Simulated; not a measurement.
# C2Cl2O4Pb2, r2SCAN: a self-consistent calculation at fixed positions

Program: an electronic-structure code (development build), plane waves with its own PAW datasets. The cell is strained, with displaced atoms. It was generated, and needn't be a real material.

## Input

Lengths are in Å, energies in eV and positions fractional. Keys for the starting density, mixing and convergence are left out.

```yaml
crystal:
  lattice:
    - [2.990113, 2.973072, -0.006248]
    - [3.044779, -3.028386, -0.033536]
    - [0.935498, -0.051602, -9.706618]
  atoms:
    - { symbol: C, position: [0.608865, 0.351297, 0.506147] }
    - { symbol: C, position: [0.405189, 0.628789, 0.494015] }
    - { symbol: Cl, position: [0.279896, 0.279715, 0.900556] }
    - { symbol: Cl, position: [0.731757, 0.713526, 0.128156] }
    - { symbol: O, position: [0.806243, 0.348084, 0.593814] }
    - { symbol: O, position: [0.684943, 0.23476, 0.398316] }
    - { symbol: O, position: [0.248023, 0.663457, 0.391318] }
    - { symbol: O, position: [0.333735, 0.766812, 0.608234] }
    - { symbol: Pb, position: [0.779334, 0.774386, 0.782179] }
    - { symbol: Pb, position: [0.222138, 0.228156, 0.217788] }
kpoints:
  mp_grid: { grid: [4, 4, 2], shift: [0.5, 0.5, 0.0] }
magnetization:
  spin_polarized: false
scf:
  occupations: { method: fermi_dirac }
  lower_state_search: "off"
hamiltonian:
  pseudopotentials: { kind: paw }
  xc: r2scan
basis:
  ecutwfc: 500
```

## Result

- Free energy: -28787.8908 eV per cell, -2878.7891 eV per atom (its zero depends on the PAW datasets)
- Energy extrapolated to zero smearing: -28787.8908 eV per cell
- Valence electrons: 74
- k-points at the start of the run: 16
- Spin: not polarised

Electrons near each atom are the smooth valence density's integral over a sphere (radii in Å: C 1.06, Cl 1.28, O 0.95, Pb 1.40). The spheres may overlap, only waves up to 11 Å⁻¹ are summed, and the values aren't ionic charges.

| Atom | Electrons |
|---|---|
| C 1 | 5.99 |
| C 2 | 5.55 |
| Cl 3 | 6.18 |
| Cl 4 | 6.19 |
| O 5 | 6.00 |
| O 6 | 6.03 |
| O 7 | 5.99 |
| O 8 | 5.87 |
| Pb 9 | 11.64 |
| Pb 10 | 11.67 |

Long-wave Fourier components of the smooth valence density, as its integral over the cell times exp(-iG·r), in electrons:

| h k l | d, Å | Re | Im |
|---|---|---|---|
| 0 0 1 | 9.700 | -11.1 | -1.15 |
| 0 0 2 | 4.850 | -5.77 | -0.13 |
| 0 1 0 | 4.281 | -7.57 | -0.13 |
| 1 0 0 | 4.207 | -5.31 | 0.19 |
| 0 1 1 | 4.037 | -6.78 | 0.34 |
| 1 0 1 | 3.956 | -6.21 | -0.55 |
| 0 1 -1 | 3.807 | 18.7 | -0.56 |
| 1 0 -1 | 3.771 | 17.5 | -1.52 |
| 0 1 2 | 3.344 | -4.01 | -2.27 |
| 1 0 2 | 3.287 | -4.74 | -1.25 |
| 0 0 3 | 3.233 | -10.7 | 1.38 |
| 0 1 -2 | 3.090 | -8.51 | -2.78 |
| 1 0 -2 | 3.080 | -8.25 | 1.10 |
| 1 1 0 | 3.001 | -2.63 | -1.46 |

This state isn't known to be the ground state.
